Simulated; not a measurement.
# N2Ti2I2, r2SCAN: a self-consistent calculation at fixed positions

Program: an electronic-structure code (development build), plane waves with its own PAW datasets. The cell matches entry 1537488 of the Crystallography Open Database, at 0.990 times its volume per atom.

## Input

Lengths are in Å, energies in eV and positions fractional. Keys for the starting density, mixing and convergence are left out.

```yaml
crystal:
  lattice:
    - [3.927553, 0.0, 0.0]
    - [0.0, 3.503006, 0.0]
    - [0.0, 0.0, 8.924444]
  atoms:
    - { symbol: "N", position: [0.0, 0.0, 0.97] }
    - { symbol: "N", position: [0.5, 0.5, 0.03] }
    - { symbol: Ti, position: [0.0, 0.5, 0.08] }
    - { symbol: Ti, position: [0.5, 0.0, 0.92] }
    - { symbol: I, position: [0.0, 0.0, 0.315] }
    - { symbol: I, position: [0.5, 0.5, 0.685] }
kpoints:
  mp_grid: { grid: [5, 5, 2], shift: [0.5, 0.0, 0.5] }
magnetization:
  spin_polarized: false
scf:
  occupations: { method: fermi_dirac, width: 0.0874 }
  lower_state_search: "off"
hamiltonian:
  pseudopotentials: { kind: paw }
  xc: r2scan
basis:
  ecutwfc: 500
```

## Result

- Free energy: -20842.4392 eV per cell, -3473.7399 eV per atom (its zero depends on the PAW datasets)
- Energy extrapolated to zero smearing: -20842.4386 eV per cell
- Valence electrons: 68
- k-points at the start of the run: 9
- Spin: not polarised

Electrons near each atom are the smooth valence density's integral over a sphere (radii in Å: N 1.02, Ti 1.40, I 1.40). The spheres may overlap, only waves up to 11 Å⁻¹ are summed, and the values aren't ionic charges.

| Atom | Electrons |
|---|---|
| N 1 | 5.04 |
| N 2 | 5.04 |
| Ti 3 | 11.54 |
| Ti 4 | 11.54 |
| I 5 | 15.19 |
| I 6 | 15.19 |

Long-wave Fourier components of the smooth valence density, as its integral over the cell times exp(-iG·r), in electrons:

| h k l | d, Å | Re | Im |
|---|---|---|---|
| 0 0 1 | 8.924 | 16.3 | 0.00 |
| 0 0 2 | 4.462 | -0.26 | 0.00 |
| 1 0 1 | 3.595 | 0.00 | -27.7 |
| 1 0 -1 | 3.595 | 0.00 | 27.7 |
| 0 1 1 | 3.261 | 0.00 | -11.2 |
| 0 1 -1 | 3.261 | 0.00 | 11.2 |
| 0 0 3 | 2.975 | 25.7 | 0.00 |
| 1 0 2 | 2.948 | 0.00 | 4.96 |
| 1 0 -2 | 2.948 | 0.00 | -4.96 |
| 0 1 2 | 2.755 | 0.00 | 27.4 |
| 0 1 -2 | 2.755 | 0.00 | -27.4 |
| 1 1 0 | 2.614 | 11.2 | 0.00 |
| 1 -1 0 | 2.614 | 11.2 | 0.00 |
| 1 1 1 | 2.509 | -11.7 | 0.00 |

This state isn't known to be the ground state.
